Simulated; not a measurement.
# S8Sb2Cu6, a composed functional: a self-consistent calculation at fixed positions

Program: an electronic-structure code (development build), plane waves with its own PAW datasets. The cell is strained, with displaced atoms. It was generated, and needn't be a real material.

## Input

Lengths are in Å, energies in eV and positions fractional. Keys for the starting density, mixing and convergence are left out.

```yaml
crystal:
  lattice:
    - [-0.004115, 5.189067, 5.205591]
    - [5.244, -0.01862, 5.220096]
    - [5.221974, 5.181547, 0.003406]
  atoms:
    - { symbol: S, position: [0.129864, 0.131613, 0.109726] }
    - { symbol: S, position: [0.376526, 0.879974, 0.877923] }
    - { symbol: S, position: [0.099699, 0.137479, 0.632065] }
    - { symbol: S, position: [0.86426, 0.383937, 0.857749] }
    - { symbol: S, position: [0.617318, 0.118398, 0.130829] }
    - { symbol: S, position: [0.879387, 0.886031, 0.876553] }
    - { symbol: S, position: [0.125466, 0.612026, 0.102774] }
    - { symbol: S, position: [0.8835, 0.881074, 0.35791] }
    - { symbol: Sb, position: [0.2584, 0.245095, 0.236327] }
    - { symbol: Sb, position: [0.771043, 0.740618, 0.750984] }
    - { symbol: Cu, position: [0.514677, 0.952296, 0.045019] }
    - { symbol: Cu, position: [0.51098, 0.008889, 0.497205] }
    - { symbol: Cu, position: [0.998811, 0.483819, 0.501765] }
    - { symbol: Cu, position: [0.980195, 0.484059, 0.012982] }
    - { symbol: Cu, position: [0.529372, 0.46318, 0.013636] }
    - { symbol: Cu, position: [0.993111, 0.00098, 0.508562] }
kpoints:
  mp_grid: { grid: [3, 3, 3], shift: [0.5, 0.5, 0.0] }
magnetization:
  spin_polarized: false
scf:
  occupations: { method: fermi_dirac, width: 0.0833 }
  lower_state_search: "off"
hamiltonian:
  pseudopotentials: { kind: paw }
  xc: { exchange: b88, correlation: pbe }
basis:
  ecutwfc: 420
```

## Result

- Free energy: -60039.4326 eV per cell, -3752.4645 eV per atom (its zero depends on the PAW datasets)
- Energy extrapolated to zero smearing: -60039.3839 eV per cell
- Valence electrons: 192
- k-points at the start of the run: 14
- Spin: not polarised

Electrons near each atom are the smooth valence density's integral over a sphere (radii in Å: S 1.32, Sb 1.40, Cu 1.40). The spheres may overlap, only waves up to 11 Å⁻¹ are summed, and the values aren't ionic charges.

| Atom | Electrons |
|---|---|
| S 1 | 5.82 |
| S 2 | 5.59 |
| S 3 | 5.79 |
| S 4 | 6.10 |
| S 5 | 6.06 |
| S 6 | 5.78 |
| S 7 | 5.74 |
| S 8 | 5.63 |
| Sb 9 | 14.12 |
| Sb 10 | 13.96 |
| Cu 11 | 19.17 |
| Cu 12 | 18.99 |
| Cu 13 | 19.22 |
| Cu 14 | 19.28 |
| Cu 15 | 19.29 |
| Cu 16 | 19.13 |

Long-wave Fourier components of the smooth valence density, as its integral over the cell times exp(-iG·r), in electrons:

| h k l | d, Å | Re | Im |
|---|---|---|---|
| 0 1 0 | 6.041 | 13.0 | -4.31 |
| 1 0 0 | 6.019 | 15.3 | 9.30 |
| 1 1 1 | 6.013 | 11.6 | -0.23 |
| 0 0 1 | 6.007 | 15.0 | -6.17 |
| 0 1 1 | 5.235 | -57.6 | -1.45 |
| 1 1 0 | 5.211 | -57.7 | -4.56 |
| 1 0 1 | 5.195 | -56.9 | 12.1 |
| 1 2 1 | 3.700 | -10.5 | -8.08 |
| 1 -1 0 | 3.697 | -11.4 | -0.34 |
| 1 0 -1 | 3.687 | -11.1 | -5.67 |
| 0 1 -1 | 3.683 | -12.6 | 4.09 |
| 1 1 2 | 3.678 | -10.5 | 3.54 |
| 2 1 1 | 3.675 | -10.5 | 0.96 |
| 0 2 1 | 3.161 | -8.24 | 10.8 |

This state isn't known to be the ground state.
